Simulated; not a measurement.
# W2CrBrO2, HSE06: a self-consistent calculation at fixed positions

Program: an electronic-structure code (development build), plane waves with its own PAW datasets. The cell is a known structure type with other elements put in, at an estimated volume. It was generated, and needn't be a real material.

## Input

Lengths are in Å, energies in eV and positions fractional. Keys for the starting density, mixing and convergence are left out.

```yaml
crystal:
  lattice:
    - [3.796542, 0.0, 0.0]
    - [-1.898271, 3.287907, 0.0]
    - [-1.898271, 1.095969, 8.696007]
  atoms:
    - { symbol: W, position: [0.7475, 0.2525, 0.2425], spin: 1.0 }
    - { symbol: W, position: [0.2525, 0.7475, 0.7575], spin: 1.0 }
    - { symbol: Cr, position: [0.5, 0.5, 0.5], spin: 3.0 }
    - { symbol: Br, position: [0.0, 0.0, 0.0] }
    - { symbol: O, position: [0.439, 0.561, 0.317] }
    - { symbol: O, position: [0.561, 0.439, 0.683] }
kpoints:
  mp_grid: { grid: [6, 6, 2], shift: [0, 0, 0] }
magnetization:
  spin_polarized: true
scf:
  occupations: { method: fermi_dirac }
hamiltonian:
  pseudopotentials: { kind: paw }
  xc: hse06
basis:
  ecutwfc: 420
```

## Result

- Free energy: -28057.4662 eV per cell, -4676.2444 eV per atom (its zero depends on the PAW datasets)
- Energy extrapolated to zero smearing: -28057.4102 eV per cell
- Valence electrons: 61
- k-points at the start of the run: 26
- Spin: collinear
- Total spin moment of the cell: about -2.7 μB

Electrons near each atom are the smooth valence density's integral over a sphere (radii in Å: W 1.40, Cr 1.40, Br 1.40, O 0.95). The spheres may overlap, only waves up to 11 Å⁻¹ are summed, and the values aren't ionic charges. The spin moments are the program's own, from other spheres that don't overlap.

| Atom | Electrons | Spin moment, μB |
|---|---|---|
| W 1 | 11.98 | -1.73 |
| W 2 | 11.98 | -1.73 |
| Cr 3 | 15.53 | 2.23 |
| Br 4 | 6.09 | -0.04 |
| O 5 | 5.92 | -0.06 |
| O 6 | 5.92 | -0.06 |

Long-wave Fourier components of the smooth valence density, as its integral over the cell times exp(-iG·r), in electrons:

| h k l | d, Å | Re | Im |
|---|---|---|---|
| 0 0 1 | 8.696 | -10.5 | 0.00 |
| 0 0 2 | 4.348 | -10.8 | 0.00 |
| 0 1 0 | 3.262 | -15.5 | 0.00 |
| 1 0 0 | 3.262 | -15.5 | 0.00 |
| 1 -1 -1 | 3.262 | -15.5 | 0.00 |
| 0 1 1 | 3.188 | 3.91 | 0.00 |
| 1 0 -1 | 3.188 | 3.91 | 0.00 |
| 1 -1 0 | 3.188 | 3.92 | 0.00 |
| 0 1 -1 | 2.936 | 26.5 | 0.00 |
| 1 0 1 | 2.936 | 26.5 | 0.00 |
| 1 -1 -2 | 2.936 | 26.4 | 0.00 |
| 0 0 3 | 2.899 | -0.19 | 0.00 |
| 0 1 2 | 2.782 | -4.60 | 0.00 |
| 1 0 -2 | 2.782 | -4.60 | 0.00 |

This state isn't known to be the ground state. A hybrid can settle in a wrong state on a partly filled d or f shell, so these values are doubtful.
